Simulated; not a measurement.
# NdSr7F16, r2SCAN +U: a self-consistent calculation at fixed positions

Program: an electronic-structure code (development build), plane waves with its own PAW datasets. The cell is a crystal's, with a point defect. It was generated, and needn't be a real material.

## Input

Lengths are in Å, energies in eV and positions fractional. Keys for the starting density, mixing and convergence are left out.

```yaml
crystal:
  lattice:
    - [0.0, 5.86348514, 5.86348514]
    - [5.86348514, 0.0, 5.86348514]
    - [5.86348514, 5.86348514, 0.0]
  atoms:
    - { symbol: Nd, position: [0.0, 0.0, 0.0], spin: 3.0 }
    - { symbol: Sr, position: [0.0, 0.0, 0.5] }
    - { symbol: Sr, position: [0.0, 0.5, 0.0] }
    - { symbol: Sr, position: [0.0, 0.5, 0.5] }
    - { symbol: Sr, position: [0.5, 0.0, 0.0] }
    - { symbol: Sr, position: [0.5, 0.0, 0.5] }
    - { symbol: Sr, position: [0.5, 0.5, 0.0] }
    - { symbol: Sr, position: [0.5, 0.5, 0.5] }
    - { symbol: F, position: [0.128877749, 0.128877749, 0.128877749] }
    - { symbol: F, position: [0.128877749, 0.128877749, 0.613366753] }
    - { symbol: F, position: [0.128877749, 0.613366753, 0.128877749] }
    - { symbol: F, position: [0.125, 0.625, 0.625] }
    - { symbol: F, position: [0.613366753, 0.128877749, 0.128877749] }
    - { symbol: F, position: [0.625, 0.125, 0.625] }
    - { symbol: F, position: [0.625, 0.625, 0.125] }
    - { symbol: F, position: [0.625, 0.625, 0.625] }
    - { symbol: F, position: [0.375, 0.375, 0.375] }
    - { symbol: F, position: [0.375, 0.375, 0.875] }
    - { symbol: F, position: [0.375, 0.875, 0.375] }
    - { symbol: F, position: [0.386633247, 0.871122251, 0.871122251] }
    - { symbol: F, position: [0.875, 0.375, 0.375] }
    - { symbol: F, position: [0.871122251, 0.386633247, 0.871122251] }
    - { symbol: F, position: [0.871122251, 0.871122251, 0.386633247] }
    - { symbol: F, position: [0.871122251, 0.871122251, 0.871122251] }
kpoints:
  mp_grid: { grid: [3, 3, 3], shift: [0.0, 0.0, 0.0] }
magnetization:
  spin_polarized: true
scf:
  occupations: { method: fermi_dirac }
hamiltonian:
  pseudopotentials: { kind: paw }
  xc: r2scan
  hubbard:
    projectors: all-electron-ortho-atomic
    sites: [{ species: Nd, l: f, u_eff: 6.53 }]
basis:
  ecutwfc: 500
total_charge: 1
```

## Result

- Free energy: -45248.8182 eV per cell, -1885.3674 eV per atom (its zero depends on the PAW datasets)
- Energy extrapolated to zero smearing: -45248.8182 eV per cell
- Valence electrons: 195
- k-points at the start of the run: 14 (the crystal's symmetry wasn't imposed)
- Spin: collinear
- Total spin moment of the cell: about 3.0 μB

Electrons near each atom are the smooth valence density's integral over a sphere (radii in Å: Nd 1.40, Sr 1.40, F 0.96). The spheres may overlap, only waves up to 11 Å⁻¹ are summed, and the values aren't ionic charges. The spin moments are the program's own, from other spheres that don't overlap.

| Atom | Electrons | Spin moment, μB |
|---|---|---|
| Nd 1 | 11.06 | 2.96 |
| Sr 2 | 8.02 | 0.00 |
| Sr 3 | 8.02 | 0.00 |
| Sr 4 | 8.02 | 0.00 |
| Sr 5 | 8.02 | 0.00 |
| Sr 6 | 8.02 | 0.00 |
| Sr 7 | 8.02 | 0.00 |
| Sr 8 | 8.01 | 0.00 |
| F 9 | 6.73 | -0.01 |
| F 10 | 6.73 | -0.01 |
| F 11 | 6.73 | -0.01 |
| F 12 | 6.74 | 0.00 |
| F 13 | 6.73 | -0.01 |
| F 14 | 6.74 | 0.00 |
| F 15 | 6.74 | 0.00 |
| F 16 | 6.74 | 0.00 |
| F 17 | 6.74 | 0.00 |
| F 18 | 6.74 | 0.00 |
| F 19 | 6.74 | 0.00 |
| F 20 | 6.73 | -0.01 |
| F 21 | 6.74 | 0.00 |
| F 22 | 6.73 | -0.01 |
| F 23 | 6.73 | -0.01 |
| F 24 | 6.73 | -0.01 |

Eigenvalues of the Hubbard occupation matrices (spin up; spin down):

- Nd 1 4f: 0.00 0.00 0.00 0.01 1.00 1.00 1.00; 0.00 0.00 0.00 0.00 0.00 0.00 0.01

Long-wave Fourier components of the smooth valence density, as its integral over the cell times exp(-iG·r), in electrons:

| h k l | d, Å | Re | Im |
|---|---|---|---|
| 0 1 0 | 6.771 | 1.59 | 0.00 |
| 1 0 0 | 6.771 | 1.59 | 0.00 |
| 1 1 1 | 6.771 | 1.59 | 0.00 |
| 0 0 1 | 6.771 | 1.59 | 0.00 |
| 0 1 1 | 5.864 | 0.32 | 0.00 |
| 1 0 1 | 5.864 | 0.32 | 0.00 |
| 1 1 0 | 5.864 | 0.32 | 0.00 |
| 0 1 -1 | 4.146 | 2.53 | 0.00 |
| 1 0 -1 | 4.146 | 2.53 | 0.00 |
| 1 1 2 | 4.146 | 2.53 | 0.00 |
| 1 2 1 | 4.146 | 2.53 | 0.00 |
| 1 -1 0 | 4.146 | 2.53 | 0.00 |
| 2 1 1 | 4.146 | 2.53 | 0.00 |
| 1 2 2 | 3.536 | 1.90 | 0.00 |

This state isn't known to be the ground state. An open f shell has many self-consistent states, and a run often ends in a higher one.
